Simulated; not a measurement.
# Pt6Mo2, PBE: a self-consistent calculation at fixed positions

Program: an electronic-structure code (development build), plane waves with its own PAW datasets. The cell is a known structure type with other elements put in, then strained and with its atoms displaced. It was generated, and needn't be a real material.

## Input

Lengths are in Å, energies in eV and positions fractional. Keys for the starting density, mixing and convergence are left out.

```yaml
crystal:
  lattice:
    - [5.476471, -0.00757, 0.001388]
    - [-0.006233, 4.516175, -0.007304]
    - [0.001222, -0.007807, 4.816555]
  atoms:
    - { symbol: Pt, position: [0.016507, 0.478583, 0.327528] }
    - { symbol: Pt, position: [0.496257, 0.987989, 0.650981] }
    - { symbol: Pt, position: [0.267189, 0.005954, 0.190207] }
    - { symbol: Pt, position: [0.733104, 0.9911, 0.180044] }
    - { symbol: Pt, position: [0.758703, 0.511772, 0.857671] }
    - { symbol: Pt, position: [0.263767, 0.513716, 0.864217] }
    - { symbol: Mo, position: [0.029807, 0.985865, 0.64009] }
    - { symbol: Mo, position: [0.49901, 0.492269, 0.339031] }
kpoints:
  mp_grid: { grid: [4, 4, 4], shift: [0.5, 0.0, 0.5] }
magnetization:
  spin_polarized: false
scf:
  occupations: { method: fermi_dirac }
  lower_state_search: "off"
hamiltonian:
  pseudopotentials: { kind: paw }
  xc: pbe
basis:
  ecutwfc: 420
```

## Result

- Free energy: -85051.1732 eV per cell, -10631.3966 eV per atom (its zero depends on the PAW datasets)
- Energy extrapolated to zero smearing: -85051.0768 eV per cell
- Valence electrons: 136
- k-points at the start of the run: 32
- Spin: not polarised

Electrons near each atom are the smooth valence density's integral over a sphere (radii in Å: Pt 1.40, Mo 1.40). The spheres may overlap, only waves up to 11 Å⁻¹ are summed, and the values aren't ionic charges.

| Atom | Electrons |
|---|---|
| Pt 1 | 17.30 |
| Pt 2 | 17.33 |
| Pt 3 | 17.43 |
| Pt 4 | 17.27 |
| Pt 5 | 17.16 |
| Pt 6 | 17.27 |
| Mo 7 | 12.70 |
| Mo 8 | 12.83 |

Long-wave Fourier components of the smooth valence density, as its integral over the cell times exp(-iG·r), in electrons:

| h k l | d, Å | Re | Im |
|---|---|---|---|
| 1 0 0 | 5.476 | -4.03 | -4.09 |
| 0 0 1 | 4.816 | 2.27 | -6.29 |
| 0 1 0 | 4.516 | 0.07 | 2.12 |
| 1 0 1 | 3.618 | -1.06 | -2.22 |
| 1 0 -1 | 3.616 | -0.44 | 6.77 |
| 1 -1 0 | 3.489 | -8.10 | 0.77 |
| 1 1 0 | 3.479 | -10.1 | -2.08 |
| 0 1 -1 | 3.300 | -3.73 | 7.44 |
| 0 1 1 | 3.289 | -12.3 | -4.85 |
| 1 -1 1 | 2.829 | 5.10 | 1.91 |
| 1 1 -1 | 2.823 | -0.01 | -1.51 |
| 1 -1 -1 | 2.822 | -0.94 | -0.08 |
| 1 1 1 | 2.818 | 2.98 | 5.18 |
| 2 0 0 | 2.738 | -6.05 | -1.21 |

This state isn't known to be the ground state.
